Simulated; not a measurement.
# Ni2Mn6N2, a composed functional: a self-consistent calculation at fixed positions

Program: an electronic-structure code (development build), plane waves with its own PAW datasets. The cell is strained, with displaced atoms. It was generated, and needn't be a real material.

## Input

Lengths are in Å, energies in eV and positions fractional. Keys for the starting density, mixing and convergence are left out.

```yaml
crystal:
  lattice:
    - [3.814236, 8.3e-05, -3.863521]
    - [0.002568, 3.916026, 0.002485]
    - [3.899886, 0.005052, 3.949171]
  atoms:
    - { symbol: Ni, position: [0.993689, 0.99377, 0.010934] }
    - { symbol: Ni, position: [0.487198, 0.022286, 0.491782] }
    - { symbol: Mn, position: [0.236303, 0.502358, 0.750107] }
    - { symbol: Mn, position: [0.748242, 0.526574, 0.239968] }
    - { symbol: Mn, position: [0.008274, 0.989716, 0.503841] }
    - { symbol: Mn, position: [0.494103, 0.997664, 0.009225] }
    - { symbol: Mn, position: [0.254995, 0.486942, 0.265347] }
    - { symbol: Mn, position: [0.764424, 0.531704, 0.744462] }
    - { symbol: "N", position: [0.003368, 0.509078, 0.507807] }
    - { symbol: "N", position: [0.498763, 0.49287, 0.995647] }
kpoints:
  mp_grid: { grid: [4, 5, 3], shift: [0.0, 0.0, 0.5] }
magnetization:
  spin_polarized: false
scf:
  occupations: { method: fermi_dirac }
  lower_state_search: "off"
hamiltonian:
  pseudopotentials: { kind: paw }
  xc: { exchange: { rpw86: 0.57, slater: 0.43 }, correlation: lyp }
basis:
  ecutwfc: 420
```

## Result

- Free energy: -35649.3011 eV per cell, -3564.9301 eV per atom (its zero depends on the PAW datasets)
- Energy extrapolated to zero smearing: -35649.0067 eV per cell
- Valence electrons: 136
- k-points at the start of the run: 31
- Spin: not polarised

Electrons near each atom are the smooth valence density's integral over a sphere (radii in Å: Ni 1.38, Mn 1.40, N 1.02). The spheres may overlap, only waves up to 11 Å⁻¹ are summed, and the values aren't ionic charges.

| Atom | Electrons |
|---|---|
| Ni 1 | 17.51 |
| Ni 2 | 17.50 |
| Mn 3 | 15.08 |
| Mn 4 | 14.89 |
| Mn 5 | 14.95 |
| Mn 6 | 14.86 |
| Mn 7 | 14.90 |
| Mn 8 | 14.94 |
| N 9 | 5.27 |
| N 10 | 5.13 |

Long-wave Fourier components of the smooth valence density, as the integral over the cell of the density times exp(-iG·r), in electrons:

| h k l | d, Å | Re | Im |
|---|---|---|---|
| 0 0 1 | 5.550 | -0.93 | -2.02 |
| 1 0 0 | 5.429 | 1.81 | -1.97 |
| 0 1 0 | 3.916 | -1.04 | 3.05 |
| 1 0 -1 | 3.906 | -1.39 | 0.10 |
| 1 0 1 | 3.856 | -1.28 | 6.95 |
| 0 1 1 | 3.202 | -0.63 | -0.64 |
| 0 1 -1 | 3.197 | 2.31 | 4.09 |
| 1 1 0 | 3.176 | -6.09 | 2.52 |
| 1 -1 0 | 3.176 | 3.49 | -4.71 |
| 0 0 2 | 2.775 | 12.5 | -2.26 |
| 1 -1 -1 | 2.767 | 12.3 | 4.89 |
| 1 1 -1 | 2.764 | 12.7 | -0.72 |
| 1 1 1 | 2.749 | 12.2 | -2.69 |
| 1 -1 1 | 2.746 | 12.1 | 0.28 |

This state isn't known to be the ground state. Spin polarisation was switched off, and a magnetic state may lie much lower.
